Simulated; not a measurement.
# LiCaSc, a composed functional: a self-consistent calculation at fixed positions

Program: an electronic-structure code (development build), plane waves with its own PAW datasets. The cell is a known structure type with other elements put in, then strained and with its atoms displaced. It was generated, and needn't be a real material.

## Input

Lengths are in Å, energies in eV and positions fractional. Keys for the starting density, mixing and convergence are left out.

```yaml
crystal:
  lattice:
    - [0.009728, 5.042776, 0.011651]
    - [5.049588, 0.009728, 0.011934]
    - [2.517096, 2.513989, -5.310382]
  atoms:
    - { symbol: Li, position: [0.999679, 0.021923, 0.985837] }
    - { symbol: Ca, position: [0.239449, 0.758201, 0.507511] }
    - { symbol: Sc, position: [0.546671, 0.554798, 0.94088] }
kpoints:
  mp_grid: { grid: [4, 4, 4], shift: [0.0, 0.0, 0.5] }
magnetization:
  spin_polarized: false
scf:
  occupations: { method: cold, width: 0.0132 }
  lower_state_search: "off"
hamiltonian:
  pseudopotentials: { kind: paw }
  xc: { exchange: b88, correlation: lyp }
basis:
  ecutwfc: 420
```

## Result

- Free energy: -4167.1717 eV per cell, -1389.0572 eV per atom (its zero depends on the PAW datasets)
- Energy extrapolated to zero smearing: -4167.1717 eV per cell
- Valence electrons: 24
- k-points at the start of the run: 32
- Spin: not polarised

Electrons near each atom are the smooth valence density's integral over a sphere (radii in Å: Li 1.40, Ca 1.40, Sc 1.40). The spheres may overlap, only waves up to 11 Å⁻¹ are summed, and the values aren't ionic charges.

| Atom | Electrons |
|---|---|
| Li 1 | 2.39 |
| Ca 2 | 8.33 |
| Sc 3 | 9.27 |

Long-wave Fourier components of the smooth valence density, as its integral over the cell times exp(-iG·r), in electrons:

| h k l | d, Å | Re | Im |
|---|---|---|---|
| 0 0 1 | 5.322 | 2.82 | 3.85 |
| 0 1 0 | 4.571 | -5.15 | 9.76 |
| 1 0 0 | 4.565 | -5.06 | -4.81 |
| 0 1 1 | 4.554 | -6.69 | -7.56 |
| 1 0 1 | 4.549 | -6.03 | 6.80 |
| 1 1 1 | 3.575 | 2.41 | -1.72 |
| 1 -1 0 | 3.561 | 2.66 | -0.10 |
| 1 1 0 | 2.977 | 12.3 | -3.88 |
| 1 -1 1 | 2.960 | 12.9 | 3.37 |
| 1 -1 -1 | 2.960 | 13.0 | -0.98 |
| 1 1 2 | 2.959 | 13.4 | 0.33 |
| 0 1 -1 | 2.909 | -2.90 | -1.74 |
| 1 0 -1 | 2.908 | -3.63 | 8.85 |
| 0 1 2 | 2.897 | -3.06 | 2.98 |

This state isn't known to be the ground state.
